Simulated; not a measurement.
# Rh3HoB, PBEsol: a self-consistent calculation at fixed positions

Program: an electronic-structure code (development build), plane waves with its own PAW datasets. The cell is a known structure type with other elements put in, at an estimated volume. It was generated, and needn't be a real material.

## Input

Lengths are in Å, energies in eV and positions fractional. Keys for the starting density, mixing and convergence are left out.

```yaml
crystal:
  lattice:
    - [4.035352, 0.0, 0.0]
    - [0.0, 4.035352, 0.0]
    - [0.0, 0.0, 4.035352]
  atoms:
    - { symbol: Rh, position: [0.0, 0.5, 0.5] }
    - { symbol: Rh, position: [0.5, 0.0, 0.5] }
    - { symbol: Rh, position: [0.5, 0.5, 0.0] }
    - { symbol: Ho, position: [0.0, 0.0, 0.0] }
    - { symbol: B, position: [0.5, 0.5, 0.5] }
kpoints:
  mp_grid: { grid: [5, 5, 5], shift: [0.5, 0.5, 0.5] }
magnetization:
  spin_polarized: false
scf:
  occupations: { method: fermi_dirac }
  lower_state_search: "off"
hamiltonian:
  pseudopotentials: { kind: paw }
  xc: pbesol
basis:
  ecutwfc: 420
```

## Result

- Free energy: -30377.5121 eV per cell, -6075.5024 eV per atom (its zero depends on the PAW datasets)
- Energy extrapolated to zero smearing: -30377.0990 eV per cell
- Valence electrons: 75
- k-points at the start of the run: 10
- Spin: not polarised

Electrons near each atom are the smooth valence density's integral over a sphere (radii in Å: Rh 1.40, Ho 1.40, B 1.15). The spheres may overlap, only waves up to 11 Å⁻¹ are summed, and the values aren't ionic charges.

| Atom | Electrons |
|---|---|
| Rh 1 | 16.71 |
| Rh 2 | 16.71 |
| Rh 3 | 16.71 |
| Ho 4 | 19.23 |
| B 5 | 3.86 |

Long-wave Fourier components of the smooth valence density, as its integral over the cell times exp(-iG·r), in electrons:

| h k l | d, Å | Re | Im |
|---|---|---|---|
| 0 0 1 | 4.035 | 1.15 | 0.00 |
| 0 1 0 | 4.035 | 1.15 | 0.00 |
| 1 0 0 | 4.035 | 1.15 | 0.00 |
| 0 1 1 | 2.853 | 4.08 | 0.00 |
| 0 1 -1 | 2.853 | 4.08 | 0.00 |
| 1 0 1 | 2.853 | 4.08 | 0.00 |
| 1 0 -1 | 2.853 | 4.08 | 0.00 |
| 1 1 0 | 2.853 | 4.08 | 0.00 |
| 1 -1 0 | 2.853 | 4.08 | 0.00 |
| 1 1 1 | 2.330 | 34.8 | 0.00 |
| 1 1 -1 | 2.330 | 34.8 | 0.00 |
| 1 -1 1 | 2.330 | 34.8 | 0.00 |
| 1 -1 -1 | 2.330 | 34.8 | 0.00 |
| 0 0 2 | 2.018 | 30.1 | 0.00 |

This state isn't known to be the ground state.
